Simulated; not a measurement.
# CuZr2, PBE with spin-orbit coupling: a self-consistent calculation at fixed positions

Program: an electronic-structure code (development build), plane waves with its own PAW datasets. The cell is strained, with displaced atoms. It was generated, and needn't be a real material.

## Input

Lengths are in Å, energies in eV and positions fractional. Keys for the starting density, mixing and convergence are left out.

```yaml
crystal:
  lattice:
    - [0.009112, 3.258959, -0.022672]
    - [3.308483, 0.009112, -0.141895]
    - [1.905171, 1.673402, -5.975214]
  atoms:
    - { symbol: Cu, position: [0.054737, 0.931235, 0.047263], spin: 1, spin_axis: [0.29351, 0.2578, -0.92054] }
    - { symbol: Zr, position: [0.315337, 0.318895, 0.334803] }
    - { symbol: Zr, position: [0.667301, 0.62406, 0.685426] }
kpoints:
  mp_grid: { grid: [6, 6, 3], shift: [0.5, 0.0, 0.5] }
magnetization:
  noncollinear: true
  spin_orbit: true
scf:
  occupations: { method: fermi_dirac }
hamiltonian:
  pseudopotentials: { kind: paw_fr }
  xc: pbe
basis:
  ecutwfc: 420
```

## Result

- Free energy: -14994.9188 eV per cell, -4998.3063 eV per atom (its zero depends on the PAW datasets)
- Energy extrapolated to zero smearing: -14994.8837 eV per cell
- Valence electrons: 43
- k-points at the start of the run: 108
- Spin: spinor wavefunctions, with every site's spin moment under 0.01 μB

Electrons near each atom are the smooth valence density's integral over a sphere (radii in Å: Cu 1.40, Zr 1.40). The spheres may overlap, only waves up to 11 Å⁻¹ are summed, and the values aren't ionic charges.

| Atom | Electrons |
|---|---|
| Cu 1 | 18.46 |
| Zr 2 | 10.04 |
| Zr 3 | 9.96 |

Long-wave Fourier components of the smooth valence density, as its integral over the cell times exp(-iG·r), in electrons:

| h k l | d, Å | Re | Im |
|---|---|---|---|
| 0 0 1 | 5.877 | 7.98 | -4.60 |
| 0 1 1 | 3.249 | 8.97 | 1.37 |
| 1 0 1 | 3.151 | 4.55 | -8.85 |
| 1 0 0 | 3.130 | 8.48 | -5.35 |
| 0 1 0 | 3.109 | 6.56 | 4.96 |
| 0 0 2 | 2.938 | 5.34 | -7.25 |
| 0 1 2 | 2.636 | 23.3 | -1.68 |
| 1 0 2 | 2.522 | 17.0 | -11.4 |
| 1 0 -1 | 2.489 | 22.2 | 0.46 |
| 0 1 -1 | 2.425 | 18.1 | 10.7 |
| 1 1 1 | 2.324 | 20.5 | -1.22 |
| 1 -1 0 | 2.313 | 17.0 | -9.84 |
| 1 1 2 | 2.214 | 7.43 | -6.27 |
| 1 -1 -1 | 2.190 | 6.46 | -5.33 |

This state isn't known to be the ground state.
